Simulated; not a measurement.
# Fe2O4, r2SCAN: a self-consistent calculation at fixed positions

Program: an electronic-structure code (development build), plane waves with its own PAW datasets. The cell is a known structure type with other elements put in, at an estimated volume. It was generated, and needn't be a real material.

## Input

Lengths are in Å, energies in eV and positions fractional. Keys for the starting density, mixing and convergence are left out.

```yaml
crystal:
  lattice:
    - [4.39144973, 0.0, 0.0]
    - [0.0, 4.39144973, 0.0]
    - [0.0, 0.0, 2.88672684]
  atoms:
    - { symbol: Fe, position: [0.0, 0.0, 0.0], spin: 4.0 }
    - { symbol: Fe, position: [0.5, 0.5, 0.5], spin: -4.0 }
    - { symbol: O, position: [0.304, 0.304, 0.0] }
    - { symbol: O, position: [0.696, 0.696, 0.0] }
    - { symbol: O, position: [0.804, 0.196, 0.5] }
    - { symbol: O, position: [0.196, 0.804, 0.5] }
kpoints:
  mp_grid: { grid: [4, 4, 6], shift: [0.5, 0.5, 0.5] }
magnetization:
  spin_polarized: true
scf:
  occupations: { method: fermi_dirac, width: 0.0324 }
hamiltonian:
  pseudopotentials: { kind: paw }
  xc: r2scan
basis:
  ecutwfc: 500
```

## Result

- Free energy: -11243.8983 eV per cell, -1873.9831 eV per atom (its zero depends on the PAW datasets)
- Energy extrapolated to zero smearing: -11243.8980 eV per cell
- Valence electrons: 56
- k-points at the start of the run: 18
- Spin: collinear
- Total spin moment of the cell: about 0.0 μB

Electrons near each atom are the smooth valence density's integral over a sphere (radii in Å: Fe 1.40, O 0.95). The spheres may overlap, only waves up to 11 Å⁻¹ are summed, and the values aren't ionic charges. The spin moments are the program's own, from other spheres that don't overlap.

| Atom | Electrons | Spin moment, μB |
|---|---|---|
| Fe 1 | 16.96 | 1.70 |
| Fe 2 | 16.96 | -1.70 |
| O 3 | 5.71 | -0.02 |
| O 4 | 5.71 | -0.02 |
| O 5 | 5.71 | 0.02 |
| O 6 | 5.71 | 0.02 |

Long-wave Fourier components of the smooth valence density, as its integral over the cell times exp(-iG·r), in electrons:

| h k l | d, Å | Re | Im |
|---|---|---|---|
| 1 1 0 | 3.105 | 24.7 | 0.00 |
| 1 -1 0 | 3.105 | 24.7 | 0.00 |
| 0 1 1 | 2.412 | 14.5 | 0.00 |
| 0 1 -1 | 2.412 | 14.5 | 0.00 |
| 1 0 1 | 2.412 | 14.5 | 0.00 |
| 1 0 -1 | 2.412 | 14.5 | 0.00 |
| 0 2 0 | 2.196 | 7.70 | 0.00 |
| 2 0 0 | 2.196 | 7.70 | 0.00 |
| 1 1 1 | 2.114 | -11.5 | 0.00 |
| 1 1 -1 | 2.114 | -11.5 | 0.00 |
| 1 -1 1 | 2.114 | 11.5 | 0.00 |
| 1 -1 -1 | 2.114 | 11.5 | 0.00 |
| 1 2 0 | 1.964 | 7.10 | 0.00 |
| 1 -2 0 | 1.964 | -7.10 | 0.00 |

This state isn't known to be the ground state.
